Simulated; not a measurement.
# Ru4Th2, PBE +U with spin-orbit coupling: a self-consistent calculation at fixed positions

Program: an electronic-structure code (development build), plane waves with its own PAW datasets. The cell matches entry 1537794 of the Crystallography Open Database, at 1.029 times its volume per atom.

## Input

Lengths are in Å, energies in eV and positions fractional. Keys for the starting density, mixing and convergence are left out.

```yaml
crystal:
  lattice:
    - [0.0, 3.862496, 3.862496]
    - [3.862496, 0.0, 3.862496]
    - [3.862496, 3.862496, 0.0]
  atoms:
    - { symbol: Ru, position: [0.625, 0.625, 0.625], spin: 2, spin_axis: [0.70711, 0.70711, 0.0] }
    - { symbol: Ru, position: [0.125, 0.625, 0.625], spin: -2, spin_axis: [0.70711, 0.70711, 0.0] }
    - { symbol: Ru, position: [0.625, 0.625, 0.125], spin: 2, spin_axis: [0.70711, 0.70711, 0.0] }
    - { symbol: Ru, position: [0.625, 0.125, 0.625], spin: -2, spin_axis: [0.70711, 0.70711, 0.0] }
    - { symbol: Th, position: [0.0, 0.0, 0.0] }
    - { symbol: Th, position: [0.25, 0.25, 0.25] }
kpoints:
  mp_grid: { grid: [4, 4, 4], shift: [0.0, 0.0, 0.0] }
magnetization:
  noncollinear: true
  spin_orbit: true
scf:
  occupations: { method: fermi_dirac }
hamiltonian:
  pseudopotentials: { kind: paw_fr }
  xc: pbe
  hubbard:
    projectors: all-electron-ortho-atomic
    sites: [{ species: Ru, l: d, u_eff: 1.24 }]
basis:
  ecutwfc: 420
```

## Result

- Free energy: -50131.9789 eV per cell, -8355.3298 eV per atom (its zero depends on the PAW datasets)
- Energy extrapolated to zero smearing: -50131.8661 eV per cell
- Valence electrons: 88
- k-points at the start of the run: 18
- Spin: spinor wavefunctions, with every site's spin moment under 0.01 μB

Electrons near each atom are the smooth valence density's integral over a sphere (radii in Å: Ru 1.40, Th 1.40). The spheres may overlap, only waves up to 11 Å⁻¹ are summed, and the values aren't ionic charges.

| Atom | Electrons |
|---|---|
| Ru 1 | 15.22 |
| Ru 2 | 15.22 |
| Ru 3 | 15.22 |
| Ru 4 | 15.22 |
| Th 5 | 8.65 |
| Th 6 | 8.65 |

Eigenvalues of the Hubbard occupation matrices (spin and orbital together):

- Ru 1 4d: 0.66 0.66 0.68 0.68 0.73 0.73 0.77 0.77 0.80 0.80
- Ru 2 4d: 0.66 0.66 0.68 0.68 0.73 0.73 0.77 0.77 0.80 0.80
- Ru 3 4d: 0.66 0.66 0.68 0.68 0.73 0.73 0.77 0.77 0.80 0.80
- Ru 4 4d: 0.66 0.66 0.68 0.68 0.73 0.73 0.77 0.77 0.80 0.80

Long-wave Fourier components of the smooth valence density, as its integral over the cell times exp(-iG·r), in electrons:

| h k l | d, Å | Re | Im |
|---|---|---|---|
| 0 0 1 | 4.460 | -10.9 | 10.9 |
| 0 1 0 | 4.460 | -10.9 | 10.9 |
| 1 0 0 | 4.460 | -10.9 | 10.9 |
| 1 1 1 | 4.460 | -10.9 | -10.9 |
| 0 1 -1 | 2.731 | 6.05 | 0.00 |
| 1 0 -1 | 2.731 | 6.05 | 0.00 |
| 1 1 2 | 2.731 | 6.05 | 0.00 |
| 1 -1 0 | 2.731 | 6.05 | 0.00 |
| 1 2 1 | 2.731 | 6.05 | 0.00 |
| 2 1 1 | 2.731 | 6.05 | 0.00 |
| 0 1 2 | 2.329 | 12.3 | 12.3 |
| 0 2 1 | 2.329 | 12.3 | 12.3 |
| 1 0 2 | 2.329 | 12.3 | 12.3 |
| 1 1 -1 | 2.329 | 12.3 | -12.3 |

This state isn't known to be the ground state.
